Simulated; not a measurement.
# Cs2Pb6Pt, r2SCAN: a self-consistent calculation at fixed positions

Program: an electronic-structure code (development build), plane waves with its own PAW datasets. The cell is a known structure type with other elements put in, at an estimated volume. It was generated, and needn't be a real material.

## Input

Lengths are in Å, energies in eV and positions fractional. Keys for the starting density, mixing and convergence are left out.

```yaml
crystal:
  lattice:
    - [0.0, 5.168239, 5.168239]
    - [5.168239, 0.0, 5.168239]
    - [5.168239, 5.168239, 0.0]
  atoms:
    - { symbol: Cs, position: [0.25, 0.25, 0.25] }
    - { symbol: Cs, position: [0.75, 0.75, 0.75] }
    - { symbol: Pb, position: [0.2392, 0.2392, 0.7608] }
    - { symbol: Pb, position: [0.7608, 0.7608, 0.2392] }
    - { symbol: Pb, position: [0.7608, 0.2392, 0.2392] }
    - { symbol: Pb, position: [0.2392, 0.7608, 0.7608] }
    - { symbol: Pb, position: [0.2392, 0.7608, 0.2392] }
    - { symbol: Pb, position: [0.7608, 0.2392, 0.7608] }
    - { symbol: Pt, position: [0.0, 0.0, 0.0] }
kpoints:
  mp_grid: { grid: [3, 3, 3], shift: [0.0, 0.0, 0.0] }
magnetization:
  spin_polarized: false
scf:
  occupations: { method: fermi_dirac }
  lower_state_search: "off"
hamiltonian:
  pseudopotentials: { kind: paw }
  xc: r2scan
basis:
  ecutwfc: 500
```

## Result

- Free energy: -95430.6591 eV per cell, -10603.4066 eV per atom (its zero depends on the PAW datasets)
- Energy extrapolated to zero smearing: -95430.5916 eV per cell
- Valence electrons: 120
- k-points at the start of the run: 4
- Spin: not polarised

Electrons near each atom are the smooth valence density's integral over a sphere (radii in Å: Cs 1.40, Pb 1.40, Pt 1.40). The spheres may overlap, only waves up to 11 Å⁻¹ are summed, and the values aren't ionic charges.

| Atom | Electrons |
|---|---|
| Cs 1 | 6.76 |
| Cs 2 | 6.76 |
| Pb 3 | 12.15 |
| Pb 4 | 12.15 |
| Pb 5 | 12.15 |
| Pb 6 | 12.15 |
| Pb 7 | 12.15 |
| Pb 8 | 12.15 |
| Pt 9 | 17.87 |

Long-wave Fourier components of the smooth valence density, as its integral over the cell times exp(-iG·r), in electrons:

| h k l | d, Å | Re | Im |
|---|---|---|---|
| 0 1 0 | 5.968 | 20.4 | 0.00 |
| 1 0 0 | 5.968 | 20.4 | 0.00 |
| 0 0 1 | 5.968 | 20.4 | 0.00 |
| 1 1 1 | 5.968 | 20.4 | 0.00 |
| 0 1 1 | 5.168 | 25.5 | 0.00 |
| 1 0 1 | 5.168 | 25.5 | 0.00 |
| 1 1 0 | 5.168 | 25.5 | 0.00 |
| 1 -1 0 | 3.655 | 3.49 | 0.00 |
| 0 1 -1 | 3.655 | 3.49 | 0.00 |
| 1 0 -1 | 3.655 | 3.49 | 0.00 |
| 1 2 1 | 3.655 | 3.49 | 0.00 |
| 2 1 1 | 3.655 | 3.49 | 0.00 |
| 1 1 2 | 3.655 | 3.49 | 0.00 |
| 0 2 1 | 3.117 | 10.3 | 0.00 |

This state isn't known to be the ground state.
